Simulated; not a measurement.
# KBr4P3, r2SCAN: a self-consistent calculation at fixed positions

Program: an electronic-structure code (development build), plane waves with its own PAW datasets. The cell is a known structure type with other elements put in, at an estimated volume. It was generated, and needn't be a real material.

## Input

Lengths are in Å, energies in eV and positions fractional. Keys for the starting density, mixing and convergence are left out.

```yaml
crystal:
  lattice:
    - [4.563987, 0.0, 0.0]
    - [0.0, 4.563987, 0.0]
    - [0.0, 0.0, 11.320865]
  atoms:
    - { symbol: K, position: [0.0, 0.0, 0.5] }
    - { symbol: Br, position: [0.0, 0.5, 0.15773] }
    - { symbol: Br, position: [0.5, 0.0, 0.15773] }
    - { symbol: Br, position: [0.0, 0.5, 0.84227] }
    - { symbol: Br, position: [0.5, 0.0, 0.84227] }
    - { symbol: P, position: [0.5, 0.5, 0.28642] }
    - { symbol: P, position: [0.5, 0.5, 0.71358] }
    - { symbol: P, position: [0.0, 0.0, 0.0] }
kpoints:
  mp_grid: { grid: [4, 4, 2], shift: [0.5, 0.5, 0.0] }
magnetization:
  spin_polarized: false
scf:
  occupations: { method: fermi_dirac }
  lower_state_search: "off"
hamiltonian:
  pseudopotentials: { kind: paw }
  xc: r2scan
basis:
  ecutwfc: 500
```

## Result

- Free energy: -14985.2057 eV per cell, -1873.1507 eV per atom (its zero depends on the PAW datasets)
- Energy extrapolated to zero smearing: -14985.0744 eV per cell
- Valence electrons: 52
- k-points at the start of the run: 6
- Spin: not polarised

Electrons near each atom are the smooth valence density's integral over a sphere (radii in Å: K 1.40, Br 1.40, P 1.39). The spheres may overlap, only waves up to 11 Å⁻¹ are summed, and the values aren't ionic charges.

| Atom | Electrons |
|---|---|
| K 1 | 7.77 |
| Br 2 | 6.02 |
| Br 3 | 6.02 |
| Br 4 | 6.02 |
| Br 5 | 6.02 |
| P 6 | 3.99 |
| P 7 | 3.99 |
| P 8 | 3.84 |

Long-wave Fourier components of the smooth valence density, as its integral over the cell times exp(-iG·r), in electrons:

| h k l | d, Å | Re | Im |
|---|---|---|---|
| 0 0 1 | 11.321 | 8.52 | 0.00 |
| 0 0 2 | 5.660 | -4.49 | 0.00 |
| 0 1 0 | 4.564 | 3.32 | 0.00 |
| 1 0 0 | 4.564 | 3.32 | 0.00 |
| 0 1 1 | 4.233 | -2.13 | 0.00 |
| 0 1 -1 | 4.233 | -2.13 | 0.00 |
| 1 0 1 | 4.233 | -2.13 | 0.00 |
| 1 0 -1 | 4.233 | -2.13 | 0.00 |
| 0 0 3 | 3.774 | -15.9 | 0.00 |
| 0 1 2 | 3.553 | 12.0 | 0.00 |
| 0 1 -2 | 3.553 | 12.0 | 0.00 |
| 1 0 2 | 3.553 | 12.0 | 0.00 |
| 1 0 -2 | 3.553 | 12.0 | 0.00 |
| 1 1 0 | 3.227 | -1.59 | 0.00 |

This state isn't known to be the ground state.
